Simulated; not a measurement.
# Mn2V2As2Pt2ZnCd, a composed functional: a self-consistent calculation at fixed positions

Program: an electronic-structure code (development build), plane waves with its own PAW datasets. The cell is a stack of two films. It was generated, and needn't be a real material.

## Input

Lengths are in Å, energies in eV and positions fractional. Keys for the starting density, mixing and convergence are left out.

```yaml
crystal:
  lattice:
    - [7.056612, -0.010867, -0.059939]
    - [0.005039, -3.320143, -0.029258]
    - [-0.059711, 0.062862, 6.867431]
  atoms:
    - { symbol: Mn, position: [0.086898, 0.285847, 0.388436] }
    - { symbol: Mn, position: [0.39565, 0.836897, 0.127624] }
    - { symbol: V, position: [0.743851, 0.825032, 0.399894] }
    - { symbol: V, position: [0.74662, 0.350181, 0.113411] }
    - { symbol: As, position: [0.455062, 0.31052, 0.398986] }
    - { symbol: As, position: [0.018743, 0.801587, 0.126262] }
    - { symbol: Pt, position: [0.845682, 0.238838, 0.702224] }
    - { symbol: Pt, position: [0.292985, 0.237217, 0.89934] }
    - { symbol: Zn, position: [0.580959, 0.757769, 0.810527] }
    - { symbol: Cd, position: [0.137069, 0.792196, 0.625268] }
kpoints:
  mp_grid: { grid: [3, 5, 3], shift: [0.0, 0.5, 0.5] }
magnetization:
  spin_polarized: false
scf:
  occupations: { method: fermi_dirac, width: 0.0118 }
  lower_state_search: "off"
hamiltonian:
  pseudopotentials: { kind: paw }
  xc:
    exchange: { pbe: { weight: 1.0, kappa: 0.724, mu: 0.1147 } }
    correlation: pbe
basis:
  ecutwfc: 420
```

## Result

- Free energy: -59222.2083 eV per cell, -5922.2208 eV per atom (its zero depends on the PAW datasets)
- Energy extrapolated to zero smearing: -59222.2047 eV per cell
- Valence electrons: 154
- k-points at the start of the run: 23
- Spin: not polarised

Electrons near each atom are the smooth valence density's integral over a sphere (radii in Å: Mn 1.40, V 1.40, As 1.40, Pt 1.40, Zn 1.40, Cd 1.40). The spheres may overlap, only waves up to 11 Å⁻¹ are summed, and the values aren't ionic charges.

| Atom | Electrons |
|---|---|
| Mn 1 | 14.82 |
| Mn 2 | 14.93 |
| V 3 | 12.23 |
| V 4 | 12.16 |
| As 5 | 14.13 |
| As 6 | 14.21 |
| Pt 7 | 17.01 |
| Pt 8 | 17.14 |
| Zn 9 | 11.36 |
| Cd 10 | 19.23 |

Long-wave Fourier components of the smooth valence density, as its integral over the cell times exp(-iG·r), in electrons:

| h k l | d, Å | Re | Im |
|---|---|---|---|
| 1 0 0 | 7.056 | 7.79 | -8.29 |
| 0 0 1 | 6.866 | -3.55 | -3.04 |
| 1 0 -1 | 4.963 | -15.2 | -7.25 |
| 1 0 1 | 4.879 | -12.1 | 0.78 |
| 2 0 0 | 3.528 | -2.73 | -1.33 |
| 0 0 2 | 3.433 | -4.33 | -4.61 |
| 0 1 0 | 3.320 | 7.51 | -1.36 |
| 2 0 -1 | 3.160 | -10.0 | 30.9 |
| 2 0 1 | 3.116 | 0.45 | 3.41 |
| 1 0 -2 | 3.108 | -5.15 | 11.2 |
| 1 0 2 | 3.066 | 0.88 | -34.3 |
| 0 1 -1 | 3.010 | 1.31 | 2.90 |
| 1 1 0 | 3.007 | 4.75 | -4.87 |
| 1 -1 0 | 3.001 | 0.33 | -5.68 |

This state isn't known to be the ground state.
